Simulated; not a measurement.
# NbCa, r2SCAN +U: a self-consistent calculation at fixed positions

Program: an electronic-structure code (development build), plane waves with its own PAW datasets. The system is an isolated atom, molecule or cluster in a periodic box.

## Input

Lengths are in Å, energies in eV and positions fractional. Keys for the starting density, mixing and convergence are left out.

```yaml
crystal:
  lattice:
    - [9.607953, 0.0, 0.0]
    - [0.0, 11.887657, 0.0]
    - [0.0, 0.0, 13.746228]
  atoms:
    - { symbol: Nb, position: [0.718222, 0.590241, 0.131066] }
    - { symbol: Ca, position: [0.618175, 0.656765, 0.363225] }
kpoints:
  mp_grid: { grid: [1, 1, 1], shift: [0.0, 0.0, 0.0] }
magnetization:
  spin_polarized: false
scf:
  occupations: { method: fermi_dirac }
  lower_state_search: "off"
hamiltonian:
  pseudopotentials: { kind: paw }
  xc: r2scan
  hubbard: { projectors: atomic, sites: [{ species: Nb, l: d, u_eff: 1.3 }] }
basis:
  ecutwfc: 500
```

## Result

- Free energy: -6374.6111 eV per cell, -3187.3056 eV per atom (its zero depends on the PAW datasets)
- Energy extrapolated to zero smearing: -6374.5388 eV per cell
- Valence electrons: 23
- k-points at the start of the run: 1
- Spin: not polarised

Electrons near each atom are the smooth valence density's integral over a sphere (radii in Å: Nb 1.40, Ca 1.40). The spheres may overlap, only waves up to 11 Å⁻¹ are summed, and the values aren't ionic charges.

| Atom | Electrons |
|---|---|
| Nb 1 | 10.93 |
| Ca 2 | 8.21 |

Eigenvalues of the Hubbard occupation matrices (for one spin):

- Nb 1 4d: 0.00 0.00 0.03 0.97 0.97

Long-wave Fourier components of the smooth valence density, as its integral over the cell times exp(-iG·r), in electrons:

| h k l | d, Å | Re | Im |
|---|---|---|---|
| 0 0 1 | 13.746 | 2.39 | -16.4 |
| 0 1 0 | 11.888 | -15.6 | 14.4 |
| 1 0 0 | 9.608 | -9.05 | 18.0 |
| 0 1 1 | 8.992 | 6.77 | 10.7 |
| 0 1 -1 | 8.992 | -14.0 | -11.7 |
| 1 0 1 | 7.875 | 15.5 | 10.5 |
| 1 0 -1 | 7.875 | -10.3 | -2.68 |
| 1 1 0 | 7.473 | -5.48 | -19.2 |
| 1 -1 0 | 7.473 | 16.3 | -6.23 |
| 0 0 2 | 6.873 | -2.34 | -2.85 |
| 1 1 1 | 6.565 | -15.7 | 2.23 |
| 1 1 -1 | 6.565 | 12.0 | -5.60 |
| 1 -1 1 | 6.565 | -4.39 | -18.5 |
| 1 -1 -1 | 6.565 | 4.34 | 5.16 |

A later search on this cell and these settings reached a state 110 meV per atom lower, so the state above isn't the ground state.
